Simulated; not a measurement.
# Sn5Se20Cu10Zn5, r2SCAN: a self-consistent calculation at fixed positions

Program: an electronic-structure code (development build), plane waves with its own PAW datasets. The cell is a slab in vacuum. It was generated, and needn't be a real material.

## Input

Lengths are in Å, energies in eV and positions fractional. Keys for the starting density, mixing and convergence are left out.

```yaml
crystal:
  lattice:
    - [10.293196, 0.0, 0.0]
    - [1.475349, -5.279147, 0.0]
    - [0.0, 0.0, 31.64075824]
  atoms:
    - { symbol: Sn, position: [0.205963, 0.407589, 0.29450537] }
    - { symbol: Sn, position: [0.666631, 0.168627, 0.39130644] }
    - { symbol: Sn, position: [0.11864, 0.951081, 0.49027743] }
    - { symbol: Sn, position: [0.59734, 0.694927, 0.58550229] }
    - { symbol: Sn, position: [0.045872, 0.460558, 0.68278565] }
    - { symbol: Se, position: [0.390335, 0.580374, 0.2908052] }
    - { symbol: Se, position: [0.853764, 0.35201, 0.3804654] }
    - { symbol: Se, position: [0.320209, 0.090795, 0.48068381] }
    - { symbol: Se, position: [0.781477, 0.846239, 0.5772636] }
    - { symbol: Se, position: [0.242275, 0.638623, 0.67435841] }
    - { symbol: Se, position: [0.012939, 0.771576, 0.31194343] }
    - { symbol: Se, position: [0.452272, 0.517679, 0.40870009] }
    - { symbol: Se, position: [0.924043, 0.286413, 0.50339513] }
    - { symbol: Se, position: [0.386461, 0.069268, 0.59966638] }
    - { symbol: Se, position: [0.85867, 0.817176, 0.69767591] }
    - { symbol: Se, position: [0.616699, 0.926489, 0.33439685] }
    - { symbol: Se, position: [0.084077, 0.70894, 0.42938953] }
    - { symbol: Se, position: [0.54511, 0.458331, 0.52738191] }
    - { symbol: Se, position: [0.005915, 0.223235, 0.61919567] }
    - { symbol: Se, position: [0.470549, 0.995146, 0.7160357] }
    - { symbol: Se, position: [0.776158, 0.356676, 0.26864084] }
    - { symbol: Se, position: [0.243002, 0.118498, 0.35834] }
    - { symbol: Se, position: [0.702459, 0.894976, 0.45690973] }
    - { symbol: Se, position: [0.164101, 0.674752, 0.55702685] }
    - { symbol: Se, position: [0.63906, 0.415525, 0.64811211] }
    - { symbol: Cu, position: [0.581804, 0.200809, 0.27511243] }
    - { symbol: Cu, position: [0.039718, 0.00583, 0.37123486] }
    - { symbol: Cu, position: [0.507828, 0.757422, 0.46556916] }
    - { symbol: Cu, position: [0.9809, 0.515852, 0.56218791] }
    - { symbol: Cu, position: [0.432943, 0.289167, 0.65756938] }
    - { symbol: Cu, position: [0.810503, 0.600699, 0.32173807] }
    - { symbol: Cu, position: [0.279565, 0.351852, 0.41997043] }
    - { symbol: Cu, position: [0.737682, 0.146963, 0.5175265] }
    - { symbol: Cu, position: [0.208611, 0.911592, 0.61507944] }
    - { symbol: Cu, position: [0.664077, 0.655797, 0.70806348] }
    - { symbol: Zn, position: [0.433957, 0.793488, 0.3480132] }
    - { symbol: Zn, position: [0.89265, 0.554979, 0.44178963] }
    - { symbol: Zn, position: [0.359191, 0.29938, 0.5400103] }
    - { symbol: Zn, position: [0.813654, 0.087058, 0.63724146] }
    - { symbol: Zn, position: [0.277354, 0.859349, 0.73135916] }
kpoints:
  mp_grid: { grid: [2, 4, 1], shift: [0.0, 0.0, 0.0] }
magnetization:
  spin_polarized: false
scf:
  occupations: { method: fermi_dirac }
  lower_state_search: "off"
hamiltonian:
  pseudopotentials: { kind: paw }
  xc: r2scan
efield:
  axis: 3
  dipole_correction: true
basis:
  ecutwfc: 500
```

## Result

- Free energy: -222703.5157 eV per cell, -5567.5879 eV per atom (its zero depends on the PAW datasets)
- Energy extrapolated to zero smearing: -222703.2677 eV per cell
- Valence electrons: 640
- k-points at the start of the run: 6
- Spin: not polarised

Electrons near each atom are the smooth valence density's integral over a sphere (radii in Å: Sn 1.40, Se 1.40, Cu 1.40, Zn 1.40). The spheres may overlap, only waves up to 11 Å⁻¹ are summed, and the values aren't ionic charges.

| Atom | Electrons |
|---|---|
| Sn 1 | 12.38 |
| Sn 2 | 12.46 |
| Sn 3 | 12.51 |
| Sn 4 | 12.56 |
| Sn 5 | 12.40 |
| Se 6 | 15.31 |
| Se 7 | 15.37 |
| Se 8 | 15.38 |
| Se 9 | 15.41 |
| Se 10 | 15.30 |
| Se 11 | 15.11 |
| Se 12 | 15.30 |
| Se 13 | 15.37 |
| Se 14 | 15.36 |
| Se 15 | 15.22 |
| Se 16 | 15.42 |
| Se 17 | 15.29 |
| Se 18 | 15.38 |
| Se 19 | 15.33 |
| Se 20 | 15.11 |
| Se 21 | 14.99 |
| Se 22 | 15.29 |
| Se 23 | 15.26 |
| Se 24 | 15.26 |
| Se 25 | 15.38 |
| Cu 26 | 18.39 |
| Cu 27 | 18.77 |
| Cu 28 | 18.74 |
| Cu 29 | 18.78 |
| Cu 30 | 18.70 |
| Cu 31 | 18.87 |
| Cu 32 | 18.82 |
| Cu 33 | 18.82 |
| Cu 34 | 18.88 |
| Cu 35 | 18.49 |
| Zn 36 | 11.80 |
| Zn 37 | 11.56 |
| Zn 38 | 11.68 |
| Zn 39 | 11.69 |
| Zn 40 | 11.18 |

Long-wave Fourier components of the smooth valence density, as its integral over the cell times exp(-iG·r), in electrons:

| h k l | d, Å | Re | Im |
|---|---|---|---|
| 0 0 1 | 31.641 | -421 | -10.8 |
| 0 0 2 | 15.820 | 23.0 | 1.03 |
| 0 0 3 | 10.547 | 140 | 12.7 |
| 1 0 0 | 9.913 | -24.5 | 10.1 |
| 1 0 1 | 9.460 | 18.2 | -4.97 |
| 1 0 -1 | 9.460 | -12.8 | 5.44 |
| 1 0 2 | 8.400 | 21.7 | -8.59 |
| 1 0 -2 | 8.400 | 25.7 | -14.5 |
| 0 0 4 | 7.910 | -27.5 | -7.04 |
| 1 0 3 | 7.223 | -22.8 | 6.41 |
| 1 0 -3 | 7.223 | 12.7 | -9.60 |
| 0 0 5 | 6.328 | -76.4 | -6.83 |
| 1 0 4 | 6.183 | -17.5 | 6.38 |
| 1 0 -4 | 6.183 | -46.9 | 48.0 |

This state isn't known to be the ground state.
